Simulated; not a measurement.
# Se2CrK, PBE0: a self-consistent calculation at fixed positions

Program: an electronic-structure code (development build), plane waves with its own PAW datasets. The cell is strained, with displaced atoms. It was generated, and needn't be a real material.

## Input

Lengths are in Å, energies in eV and positions fractional. Keys for the starting density, mixing and convergence are left out.

```yaml
crystal:
  lattice:
    - [0.008485, 3.838545, 0.092632]
    - [3.335286, -1.911923, -0.088815]
    - [-1.011909, 1.736685, -7.492296]
  atoms:
    - { symbol: Se, position: [0.777379, 0.716482, 0.185] }
    - { symbol: Se, position: [0.241648, 0.267495, 0.818157] }
    - { symbol: Cr, position: [0.513069, 0.015066, 0.004911], spin: 3.0 }
    - { symbol: K, position: [0.036002, 0.49954, 0.488802] }
kpoints:
  mp_grid: { grid: [3, 3, 1], shift: [0, 0, 0] }
magnetization:
  spin_polarized: true
scf:
  occupations: { method: methfessel_paxton, width: 0.1815 }
hamiltonian:
  pseudopotentials: { kind: paw }
  xc: pbe0
basis:
  ecutwfc: 420
```

## Result

The hybrid ran on the mesh above. Its free energy and density were then corrected to a 5×5×3 mesh, by adding the change that a PBE run showed between the two meshes.

- Free energy: -15860.9428 eV per cell, -3965.2357 eV per atom (its zero depends on the PAW datasets)
- Valence electrons: 55
- k-points at the start of the run: 5
- Spin: collinear
- Total spin moment of the cell: about 3.0 μB

Electrons near each atom are the smooth valence density's integral over a sphere (radii in Å: Se 1.40, Cr 1.40, K 1.40). The spheres may overlap, only waves up to 11 Å⁻¹ are summed, and the values aren't ionic charges. The spin moments are the program's own, from other spheres that don't overlap.

| Atom | Electrons | Spin moment, μB |
|---|---|---|
| Se 1 | 15.13 | -0.14 |
| Se 2 | 15.09 | -0.16 |
| Cr 3 | 13.03 | 3.08 |
| K 4 | 7.87 | -0.01 |

Long-wave Fourier components of the smooth valence density, as its integral over the cell times exp(-iG·r), in electrons:

| h k l | d, Å | Re | Im |
|---|---|---|---|
| 0 0 1 | 7.544 | 17.2 | -1.07 |
| 0 0 2 | 3.772 | -0.32 | 0.53 |
| 0 1 0 | 3.315 | 0.63 | -1.12 |
| 1 0 0 | 3.312 | -1.88 | -0.57 |
| 1 -1 1 | 3.258 | -1.12 | -1.09 |
| 1 -1 0 | 3.232 | 6.98 | -1.33 |
| 0 1 -1 | 3.180 | -6.98 | -2.31 |
| 1 0 1 | 3.173 | 6.75 | 0.41 |
| 1 0 -1 | 2.909 | -32.3 | 2.82 |
| 0 1 1 | 2.908 | 31.9 | -0.07 |
| 1 -1 2 | 2.797 | -31.0 | 3.13 |
| 1 -1 -1 | 2.748 | 8.66 | -3.06 |
| 0 1 -2 | 2.655 | -8.35 | -0.57 |
| 1 0 2 | 2.648 | 9.16 | -0.22 |

This state isn't known to be the ground state.
